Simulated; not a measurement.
# NiTiSb, a composed functional: a self-consistent calculation at fixed positions

Program: an electronic-structure code (development build), plane waves with its own PAW datasets. The cell matches entry 1539550 of the Crystallography Open Database, at 1.037 times its volume per atom.

## Input

Lengths are in Å, energies in eV and positions fractional. Keys for the starting density, mixing and convergence are left out.

```yaml
crystal:
  lattice:
    - [0.0, 2.975105, 2.975105]
    - [2.975105, 0.0, 2.975105]
    - [2.975105, 2.975105, 0.0]
  atoms:
    - { symbol: Ni, position: [0.0, 0.0, 0.0] }
    - { symbol: Ti, position: [0.25, 0.25, 0.25] }
    - { symbol: Sb, position: [0.75, 0.75, 0.75] }
kpoints:
  mp_grid: { grid: [3, 3, 3], shift: [0, 0, 0] }
magnetization:
  spin_polarized: false
scf:
  occupations: { method: fermi_dirac, width: 0.0103 }
hamiltonian:
  pseudopotentials: { kind: paw }
  xc:
    exchange: pbe
    correlation: pbe
    exx: [{ coeff: 0.151, omega: 0.607 }, { coeff: 0.06 }]
basis:
  ecutwfc: 420
```

## Result

The hybrid ran on the mesh above. Its free energy and density were then corrected to a 5×5×5 mesh, by adding the change that a PBE run showed between the two meshes.

- Free energy: -14826.3063 eV per cell, -4942.1021 eV per atom (its zero depends on the PAW datasets)
- Valence electrons: 45
- k-points at the start of the run: 4
- Spin: not polarised

Electrons near each atom are the smooth valence density's integral over a sphere (radii in Å: Ni 1.38, Ti 1.40, Sb 1.40). The spheres may overlap, only waves up to 11 Å⁻¹ are summed, and the values aren't ionic charges.

| Atom | Electrons |
|---|---|
| Ni 1 | 18.16 |
| Ti 2 | 10.86 |
| Sb 3 | 13.39 |

Long-wave Fourier components of the smooth valence density, as its integral over the cell times exp(-iG·r), in electrons:

| h k l | d, Å | Re | Im |
|---|---|---|---|
| 0 1 0 | 3.435 | 14.5 | 1.85 |
| 1 0 0 | 3.435 | 14.5 | 1.85 |
| 0 0 1 | 3.435 | 14.5 | 1.85 |
| 1 1 1 | 3.435 | 14.5 | -1.85 |
| 0 1 1 | 2.975 | -2.35 | 0.00 |
| 1 0 1 | 2.975 | -2.35 | 0.00 |
| 1 1 0 | 2.975 | -2.35 | 0.00 |
| 0 1 -1 | 2.104 | 22.2 | 0.00 |
| 1 0 -1 | 2.104 | 22.2 | 0.00 |
| 1 1 2 | 2.104 | 22.2 | 0.00 |
| 1 2 1 | 2.104 | 22.2 | 0.00 |
| 1 -1 0 | 2.104 | 22.2 | 0.00 |
| 2 1 1 | 2.104 | 22.2 | 0.00 |
| 0 2 1 | 1.794 | 9.41 | -0.94 |

This state isn't known to be the ground state.
